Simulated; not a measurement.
# Rh8Sb23, a composed functional: a self-consistent calculation at fixed positions

Program: an electronic-structure code (development build), plane waves with its own PAW datasets. The cell is a crystal's, with a point defect. It was generated, and needn't be a real material.

## Input

Lengths are in Å, energies in eV and positions fractional. Keys for the starting density, mixing and convergence are left out.

```yaml
crystal:
  lattice:
    - [0.080928, 9.304231, 9.541044]
    - [4.785371, -4.567436, 4.726306]
    - [4.635212, 4.532821, -4.610763]
  atoms:
    - { symbol: Rh, position: [0.253588, 0.24426, 0.25693] }
    - { symbol: Rh, position: [0.743277, 0.757265, 0.766368] }
    - { symbol: Rh, position: [0.002301, 0.016804, 0.501409] }
    - { symbol: Rh, position: [0.505413, 0.484983, 0.005169] }
    - { symbol: Rh, position: [0.25728, 0.751019, 0.751758] }
    - { symbol: Rh, position: [0.757277, 0.25299, 0.251571] }
    - { symbol: Rh, position: [0.996818, 0.490628, 0.012467] }
    - { symbol: Rh, position: [0.485388, 0.000893, 0.500476] }
    - { symbol: Sb, position: [0.241195, 0.895167, 0.093683] }
    - { symbol: Sb, position: [0.740395, 0.414929, 0.585391] }
    - { symbol: Sb, position: [0.405358, 0.737586, 0.24094] }
    - { symbol: Sb, position: [0.915287, 0.264095, 0.766016] }
    - { symbol: Sb, position: [0.245104, 0.59298, 0.44182] }
    - { symbol: Sb, position: [0.751393, 0.086512, 0.914261] }
    - { symbol: Sb, position: [0.102307, 0.757066, 0.232305] }
    - { symbol: Sb, position: [0.594739, 0.239995, 0.727504] }
    - { symbol: Sb, position: [0.173482, 0.302763, 0.953985] }
    - { symbol: Sb, position: [0.675699, 0.827494, 0.480835] }
    - { symbol: Sb, position: [0.331451, 0.468071, 0.817019] }
    - { symbol: Sb, position: [0.827821, 0.99098, 0.352011] }
    - { symbol: Sb, position: [0.326005, 0.201793, 0.522898] }
    - { symbol: Sb, position: [0.83277, 0.664393, 0.01292] }
    - { symbol: Sb, position: [0.181192, 0.019291, 0.676069] }
    - { symbol: Sb, position: [0.670935, 0.513074, 0.179845] }
    - { symbol: Sb, position: [0.579388, 0.765656, 0.928869] }
    - { symbol: Sb, position: [0.064392, 0.570163, 0.71749] }
    - { symbol: Sb, position: [0.586707, 0.075119, 0.236958] }
    - { symbol: Sb, position: [0.427756, 0.228905, 0.103101] }
    - { symbol: Sb, position: [0.919923, 0.733354, 0.568553] }
    - { symbol: Sb, position: [0.433578, 0.912354, 0.769742] }
    - { symbol: Sb, position: [0.935347, 0.411201, 0.273418] }
kpoints:
  mp_grid: { grid: [2, 3, 3], shift: [0.0, 0.5, 0.5] }
magnetization:
  spin_polarized: false
scf:
  occupations: { method: fermi_dirac }
  lower_state_search: "off"
hamiltonian:
  pseudopotentials: { kind: paw }
  xc: { exchange: { pbe: 0.79, rpw86: 0.21 }, correlation: pbesol }
basis:
  ecutwfc: 420
```

## Result

- Free energy: -200980.1814 eV per cell, -6483.2317 eV per atom (its zero depends on the PAW datasets)
- Energy extrapolated to zero smearing: -200980.0196 eV per cell
- Valence electrons: 481
- k-points at the start of the run: 10
- Spin: not polarised

Electrons near each atom are the smooth valence density's integral over a sphere (radii in Å: Rh 1.40, Sb 1.40). The spheres may overlap, only waves up to 11 Å⁻¹ are summed, and the values aren't ionic charges.

| Atom | Electrons |
|---|---|
| Rh 1 | 16.33 |
| Rh 2 | 16.50 |
| Rh 3 | 16.21 |
| Rh 4 | 16.39 |
| Rh 5 | 16.52 |
| Rh 6 | 16.49 |
| Rh 7 | 16.53 |
| Rh 8 | 16.39 |
| Sb 9 | 13.23 |
| Sb 10 | 13.13 |
| Sb 11 | 13.10 |
| Sb 12 | 13.14 |
| Sb 13 | 13.17 |
| Sb 14 | 13.15 |
| Sb 15 | 13.16 |
| Sb 16 | 13.11 |
| Sb 17 | 13.18 |
| Sb 18 | 13.14 |
| Sb 19 | 13.20 |
| Sb 20 | 13.17 |
| Sb 21 | 13.32 |
| Sb 22 | 13.14 |
| Sb 23 | 13.21 |
| Sb 24 | 13.17 |
| Sb 25 | 13.20 |
| Sb 26 | 13.03 |
| Sb 27 | 13.15 |
| Sb 28 | 13.12 |
| Sb 29 | 13.10 |
| Sb 30 | 13.16 |
| Sb 31 | 13.09 |

Long-wave Fourier components of the smooth valence density, as its integral over the cell times exp(-iG·r), in electrons:

| h k l | d, Å | Re | Im |
|---|---|---|---|
| 1 0 0 | 13.322 | -12.9 | 6.53 |
| 0 1 0 | 7.716 | 0.48 | 6.21 |
| 0 0 1 | 7.553 | 6.75 | 7.33 |
| 1 1 0 | 6.749 | -27.7 | 6.00 |
| 2 0 0 | 6.661 | -36.9 | 9.83 |
| 1 -1 0 | 6.607 | -33.4 | -9.31 |
| 1 0 -1 | 6.585 | -27.3 | -6.20 |
| 1 0 1 | 6.556 | -12.9 | 3.00 |
| 0 1 -1 | 6.516 | -31.8 | -4.69 |
| 1 1 -1 | 5.912 | -9.59 | -5.05 |
| 1 -1 1 | 5.796 | -7.79 | 12.9 |
| 2 1 0 | 5.104 | 6.57 | -3.02 |
| 2 0 -1 | 5.009 | 4.90 | -11.2 |
| 2 0 1 | 4.983 | 13.1 | -10.8 |

This state isn't known to be the ground state.
